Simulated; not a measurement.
# MnAuAs, a composed functional: a self-consistent calculation at fixed positions

Program: an electronic-structure code (development build), plane waves with its own PAW datasets. The cell is a known structure type with other elements put in, then strained and with its atoms displaced. It was generated, and needn't be a real material.

## Input

Lengths are in Å, energies in eV and positions fractional. Keys for the starting density, mixing and convergence are left out.

```yaml
crystal:
  lattice:
    - [-0.023663, 3.128268, 3.100051]
    - [3.09504, -0.028427, 3.104815]
    - [3.082731, 3.120724, -0.016118]
  atoms:
    - { symbol: Mn, position: [0.512558, 0.489696, 0.502418], spin: 4.5 }
    - { symbol: Au, position: [0.243247, 0.260017, 0.249219] }
    - { symbol: As, position: [0.995689, 0.991988, 0.007548] }
kpoints:
  mp_grid: { grid: [3, 3, 3], shift: [0, 0, 0] }
magnetization:
  spin_polarized: true
scf:
  occupations: { method: cold, width: 0.096 }
hamiltonian:
  pseudopotentials: { kind: paw }
  xc:
    exchange: pbe
    correlation: pbe
    exx: { coeff: 0.4, omega: 0.163 }
basis:
  ecutwfc: 420
```

## Result

The hybrid ran on the mesh above. Its free energy and density were then corrected to a 5×5×5 mesh, by adding the change that a PBE run showed between the two meshes.

- Free energy: -21910.8973 eV per cell, -7303.6324 eV per atom (its zero depends on the PAW datasets)
- Valence electrons: 49
- k-points at the start of the run: 14
- Spin: collinear
- Total spin moment of the cell: about 5.9 μB

Electrons near each atom are the smooth valence density's integral over a sphere (radii in Å: Mn 1.40, Au 1.40, As 1.40). The spheres may overlap, only waves up to 11 Å⁻¹ are summed, and the values aren't ionic charges. The spin moments are the program's own, from other spheres that don't overlap.

| Atom | Electrons | Spin moment, μB |
|---|---|---|
| Mn 1 | 13.84 | 4.54 |
| Au 2 | 18.05 | 0.09 |
| As 3 | 14.09 | 0.07 |

Long-wave Fourier components of the smooth valence density, as its integral over the cell times exp(-iG·r), in electrons:

| h k l | d, Å | Re | Im |
|---|---|---|---|
| 0 1 0 | 3.616 | -0.93 | -13.7 |
| 1 0 0 | 3.609 | 0.53 | -12.3 |
| 0 0 1 | 3.597 | -0.03 | -13.8 |
| 1 1 1 | 3.572 | 0.12 | 14.1 |
| 1 0 1 | 3.139 | 8.69 | -1.78 |
| 1 1 0 | 3.110 | 8.67 | 0.91 |
| 0 1 1 | 3.100 | 8.70 | 1.26 |
| 1 -1 0 | 2.219 | 24.3 | -0.50 |
| 0 1 -1 | 2.217 | 24.4 | 0.86 |
| 2 1 1 | 2.202 | 24.2 | -0.23 |
| 1 0 -1 | 2.200 | 24.2 | 0.35 |
| 1 1 2 | 2.193 | 24.1 | -0.59 |
| 1 2 1 | 2.192 | 24.1 | 0.27 |
| 1 -1 1 | 1.898 | 0.30 | -5.63 |

This state isn't known to be the ground state.
